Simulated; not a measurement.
# GaTe4S8, r2SCAN: a self-consistent calculation at fixed positions

Program: an electronic-structure code (development build), plane waves with its own PAW datasets. The cell is a known structure type with other elements put in, at an estimated volume. It was generated, and needn't be a real material.

## Input

Lengths are in Å, energies in eV and positions fractional. Keys for the starting density, mixing and convergence are left out.

```yaml
crystal:
  lattice:
    - [0.0, 5.46883, 5.46883]
    - [5.46883, 0.0, 5.46883]
    - [5.46883, 5.46883, 0.0]
  atoms:
    - { symbol: Ga, position: [0.0, 0.0, 0.0] }
    - { symbol: Te, position: [0.60535, 0.60535, 0.60535] }
    - { symbol: Te, position: [0.18395, 0.60535, 0.60535] }
    - { symbol: Te, position: [0.60535, 0.60535, 0.18395] }
    - { symbol: Te, position: [0.60535, 0.18395, 0.60535] }
    - { symbol: S, position: [0.36717, 0.36717, 0.36717] }
    - { symbol: S, position: [0.89849, 0.36717, 0.36717] }
    - { symbol: S, position: [0.36717, 0.36717, 0.89849] }
    - { symbol: S, position: [0.36717, 0.89849, 0.36717] }
    - { symbol: S, position: [0.86705, 0.86705, 0.86705] }
    - { symbol: S, position: [0.39885, 0.86705, 0.86705] }
    - { symbol: S, position: [0.86705, 0.86705, 0.39885] }
    - { symbol: S, position: [0.86705, 0.39885, 0.86705] }
kpoints:
  mp_grid: { grid: [3, 3, 3], shift: [0.0, 0.0, 0.0] }
magnetization:
  spin_polarized: false
scf:
  occupations: { method: fermi_dirac }
  lower_state_search: "off"
hamiltonian:
  pseudopotentials: { kind: paw }
  xc: r2scan
total_charge: 1
basis:
  ecutwfc: 500
```

## Result

- Free energy: -39019.4352 eV per cell, -3001.4950 eV per atom (its zero depends on the PAW datasets)
- Energy extrapolated to zero smearing: -39019.3715 eV per cell
- Valence electrons: 124
- k-points at the start of the run: 4
- Spin: not polarised

Electrons near each atom are the smooth valence density's integral over a sphere (radii in Å: Ga 1.40, Te 1.40, S 1.32). The spheres may overlap, only waves up to 11 Å⁻¹ are summed, and the values aren't ionic charges.

| Atom | Electrons |
|---|---|
| Ga 1 | 11.70 |
| Te 2 | 13.82 |
| Te 3 | 13.82 |
| Te 4 | 13.82 |
| Te 5 | 13.82 |
| S 6 | 5.14 |
| S 7 | 5.14 |
| S 8 | 5.14 |
| S 9 | 5.14 |
| S 10 | 5.13 |
| S 11 | 5.13 |
| S 12 | 5.13 |
| S 13 | 5.13 |

Long-wave Fourier components of the smooth valence density, as its integral over the cell times exp(-iG·r), in electrons:

| h k l | d, Å | Re | Im |
|---|---|---|---|
| 0 0 1 | 6.315 | -15.2 | 12.8 |
| 0 1 0 | 6.315 | -15.2 | 12.8 |
| 1 0 0 | 6.315 | -15.2 | 12.8 |
| 1 1 1 | 6.315 | -15.2 | -12.8 |
| 0 1 1 | 5.469 | 20.3 | 0.00 |
| 1 0 1 | 5.469 | 20.3 | 0.00 |
| 1 1 0 | 5.469 | 20.3 | 0.00 |
| 0 1 -1 | 3.867 | 13.0 | 0.00 |
| 1 0 -1 | 3.867 | 13.0 | 0.00 |
| 1 1 2 | 3.867 | 13.0 | 0.00 |
| 1 2 1 | 3.867 | 13.0 | 0.00 |
| 1 -1 0 | 3.867 | 13.0 | 0.00 |
| 2 1 1 | 3.867 | 13.0 | 0.00 |
| 0 1 2 | 3.298 | 19.3 | 13.8 |

This state isn't known to be the ground state.
